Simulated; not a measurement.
# CH4, r2SCAN: a self-consistent calculation at fixed positions

Program: an electronic-structure code (development build), plane waves with its own PAW datasets. The system is an isolated atom, molecule or cluster in a periodic box.

## Input

Lengths are in Å, energies in eV and positions fractional. Keys for the starting density, mixing and convergence are left out.

```yaml
crystal:
  lattice:
    - [12.871207, 0.0, 0.0]
    - [0.0, 12.910312, 0.0]
    - [0.0, 0.0, 12.888073]
  atoms:
    - { symbol: C, position: [0.506140746, 0.496273556, 0.490978576] }
    - { symbol: H, position: [0.562180257, 0.541796766, 0.560697342] }
    - { symbol: H, position: [0.437819743, 0.493078819, 0.562753213] }
    - { symbol: H, position: [0.489811877, 0.563506395, 0.437246787] }
    - { symbol: H, position: [0.534917783, 0.436493605, 0.481674194] }
kpoints:
  mp_grid: { grid: [1, 1, 1], shift: [0.0, 0.0, 0.0] }
magnetization:
  spin_polarized: false
scf:
  occupations: { method: gaussian, width: 0.0673 }
  lower_state_search: "off"
hamiltonian:
  pseudopotentials: { kind: paw }
  xc: r2scan
basis:
  ecutwfc: 500
```

## Result

- Free energy: -314.0169 eV per cell, -62.8034 eV per atom (its zero depends on the PAW datasets)
- Energy extrapolated to zero smearing: -314.0169 eV per cell
- Valence electrons: 8
- k-points at the start of the run: 1
- Spin: not polarised

Electrons near each atom are the smooth valence density's integral over a sphere (radii in Å: C 1.06, H 0.66). The spheres may overlap, only waves up to 11 Å⁻¹ are summed, and the values aren't ionic charges.

| Atom | Electrons |
|---|---|
| C 1 | 4.45 |
| H 2 | 0.68 |
| H 3 | 0.69 |
| H 4 | 0.81 |
| H 5 | 1.21 |

Long-wave Fourier components of the smooth valence density, as its integral over the cell times exp(-iG·r), in electrons:

| h k l | d, Å | Re | Im |
|---|---|---|---|
| 0 1 0 | 12.910 | -7.61 | 0.11 |
| 0 0 1 | 12.888 | -7.57 | 0.03 |
| 1 0 0 | 12.871 | -7.60 | 0.29 |
| 0 1 1 | 9.121 | 7.22 | -0.12 |
| 0 1 -1 | 9.121 | 7.19 | -0.03 |
| 1 1 0 | 9.115 | 7.22 | -0.37 |
| 1 -1 0 | 9.115 | 7.26 | -0.17 |
| 1 0 1 | 9.107 | 7.20 | -0.27 |
| 1 0 -1 | 9.107 | 7.19 | -0.31 |
| 1 1 1 | 7.442 | -6.86 | 0.28 |
| 1 1 -1 | 7.442 | -6.81 | 0.38 |
| 1 -1 1 | 7.442 | -6.86 | 0.25 |
| 1 -1 -1 | 7.442 | -6.88 | 0.15 |
| 0 2 0 | 6.455 | 6.57 | -0.19 |

This state isn't known to be the ground state.
